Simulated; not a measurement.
# CrF6, a composed functional: a self-consistent calculation at fixed positions

Program: an electronic-structure code (development build), plane waves with its own PAW datasets. The cell is a crystal's, with a point defect. It was generated, and needn't be a real material.

## Input

Lengths are in Å, energies in eV and positions fractional. Keys for the starting density, mixing and convergence are left out.

```yaml
crystal:
  lattice:
    - [0.068474, 5.554934, 0.070551]
    - [5.69446, 0.068474, 0.008336]
    - [2.875108, 2.757882, -4.097482]
  atoms:
    - { symbol: Cr, position: [0.482811, 0.476107, 0.030722] }
    - { symbol: F, position: [0.249484, 0.199496, 0.019674] }
    - { symbol: F, position: [0.245718, 0.755653, 0.004053] }
    - { symbol: F, position: [0.713151, 0.73966, 0.995444] }
    - { symbol: F, position: [0.744921, 0.234148, 0.999542] }
    - { symbol: F, position: [0.205348, 0.199311, 0.563101] }
    - { symbol: F, position: [0.748492, 0.758831, 0.47111] }
kpoints:
  mp_grid: { grid: [4, 4, 4], shift: [0.5, 0.0, 0.5] }
magnetization:
  spin_polarized: false
scf:
  occupations: { method: cold, width: 0.0277 }
  lower_state_search: "off"
hamiltonian:
  pseudopotentials: { kind: paw }
  xc: { exchange: rpbe, correlation: lda }
basis:
  ecutwfc: 420
```

## Result

- Free energy: -8319.7955 eV per cell, -1188.5422 eV per atom (its zero depends on the PAW datasets)
- Energy extrapolated to zero smearing: -8319.7955 eV per cell
- Valence electrons: 56
- k-points at the start of the run: 32
- Spin: not polarised

Electrons near each atom are the smooth valence density's integral over a sphere (radii in Å: Cr 1.40, F 0.96). The spheres may overlap, only waves up to 11 Å⁻¹ are summed, and the values aren't ionic charges.

| Atom | Electrons |
|---|---|
| Cr 1 | 13.07 |
| F 2 | 6.48 |
| F 3 | 6.49 |
| F 4 | 6.53 |
| F 5 | 6.50 |
| F 6 | 6.46 |
| F 7 | 6.45 |

Long-wave Fourier components of the smooth valence density, as its integral over the cell times exp(-iG·r), in electrons:

| h k l | d, Å | Re | Im |
|---|---|---|---|
| 0 1 0 | 4.695 | -6.22 | -1.02 |
| 0 1 1 | 4.684 | -8.13 | 0.57 |
| 1 0 0 | 4.666 | -10.8 | -1.13 |
| 1 0 1 | 4.556 | -11.6 | 0.78 |
| 0 0 1 | 4.136 | 23.0 | -1.48 |
| 1 1 1 | 4.024 | 22.7 | 0.20 |
| 1 -1 0 | 3.928 | 22.0 | -1.11 |
| 1 1 0 | 2.914 | -0.71 | -3.07 |
| 1 -1 -1 | 2.872 | -1.63 | -0.28 |
| 1 1 2 | 2.855 | -1.17 | -3.56 |
| 0 2 1 | 2.847 | -1.17 | -1.41 |
| 1 -1 1 | 2.825 | -1.95 | -2.16 |
| 2 0 1 | 2.776 | -1.19 | -0.27 |
| 1 0 -1 | 2.495 | -11.7 | -3.39 |

This state isn't known to be the ground state.
